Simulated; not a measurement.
# Cd6Zr2, PBEsol: a self-consistent calculation at fixed positions

Program: an electronic-structure code (development build), plane waves with its own PAW datasets. The cell is strained, with displaced atoms. It was generated, and needn't be a real material.

## Input

Lengths are in Å, energies in eV and positions fractional. Keys for the starting density, mixing and convergence are left out.

```yaml
crystal:
  lattice:
    - [4.221572, -0.048358, 0.065332]
    - [0.015375, 4.360207, 4.387584]
    - [0.11209, -4.166568, 4.189084]
  atoms:
    - { symbol: Cd, position: [0.013782, 0.522929, 0.002068] }
    - { symbol: Cd, position: [0.038338, 0.000252, 0.496662] }
    - { symbol: Cd, position: [0.53258, 0.267199, 0.227882] }
    - { symbol: Cd, position: [0.514881, 0.784473, 0.749913] }
    - { symbol: Cd, position: [0.455414, 0.789484, 0.230113] }
    - { symbol: Cd, position: [0.50221, 0.237538, 0.764267] }
    - { symbol: Zr, position: [0.015504, 0.986739, 0.006423] }
    - { symbol: Zr, position: [0.009024, 0.511501, 0.489531] }
kpoints:
  mp_grid: { grid: [4, 3, 3], shift: [0.5, 0.5, 0.5] }
magnetization:
  spin_polarized: false
scf:
  occupations: { method: cold, width: 0.0877 }
  lower_state_search: "off"
hamiltonian:
  pseudopotentials: { kind: paw }
  xc: pbesol
basis:
  ecutwfc: 420
```

## Result

- Free energy: -57361.5475 eV per cell, -7170.1934 eV per atom (its zero depends on the PAW datasets)
- Energy extrapolated to zero smearing: -57361.5468 eV per cell
- Valence electrons: 144
- k-points at the start of the run: 18
- Spin: not polarised

Electrons near each atom are the smooth valence density's integral over a sphere (radii in Å: Cd 1.40, Zr 1.40). The spheres may overlap, only waves up to 11 Å⁻¹ are summed, and the values aren't ionic charges.

| Atom | Electrons |
|---|---|
| Cd 1 | 18.96 |
| Cd 2 | 18.99 |
| Cd 3 | 18.95 |
| Cd 4 | 19.00 |
| Cd 5 | 19.09 |
| Cd 6 | 18.94 |
| Zr 7 | 10.19 |
| Zr 8 | 9.96 |

Long-wave Fourier components of the smooth valence density, as its integral over the cell times exp(-iG·r), in electrons:

| h k l | d, Å | Re | Im |
|---|---|---|---|
| 0 1 0 | 6.186 | 7.95 | 3.30 |
| 0 0 1 | 5.905 | 6.32 | -1.41 |
| 0 1 1 | 4.283 | -15.5 | 3.33 |
| 0 1 -1 | 4.259 | -15.5 | -1.88 |
| 1 0 0 | 4.219 | -15.5 | -5.95 |
| 1 0 1 | 3.496 | -7.49 | -0.38 |
| 1 1 0 | 3.494 | -0.36 | 0.60 |
| 1 -1 0 | 3.477 | -12.5 | -7.72 |
| 1 0 -1 | 3.373 | -1.83 | 4.04 |
| 0 2 0 | 3.093 | -12.6 | 9.31 |
| 1 1 1 | 3.054 | -15.3 | -2.74 |
| 1 -1 1 | 3.034 | -18.0 | 5.05 |
| 1 1 -1 | 2.962 | -12.8 | 16.1 |
| 1 -1 -1 | 2.960 | -14.2 | -5.32 |

This state isn't known to be the ground state.
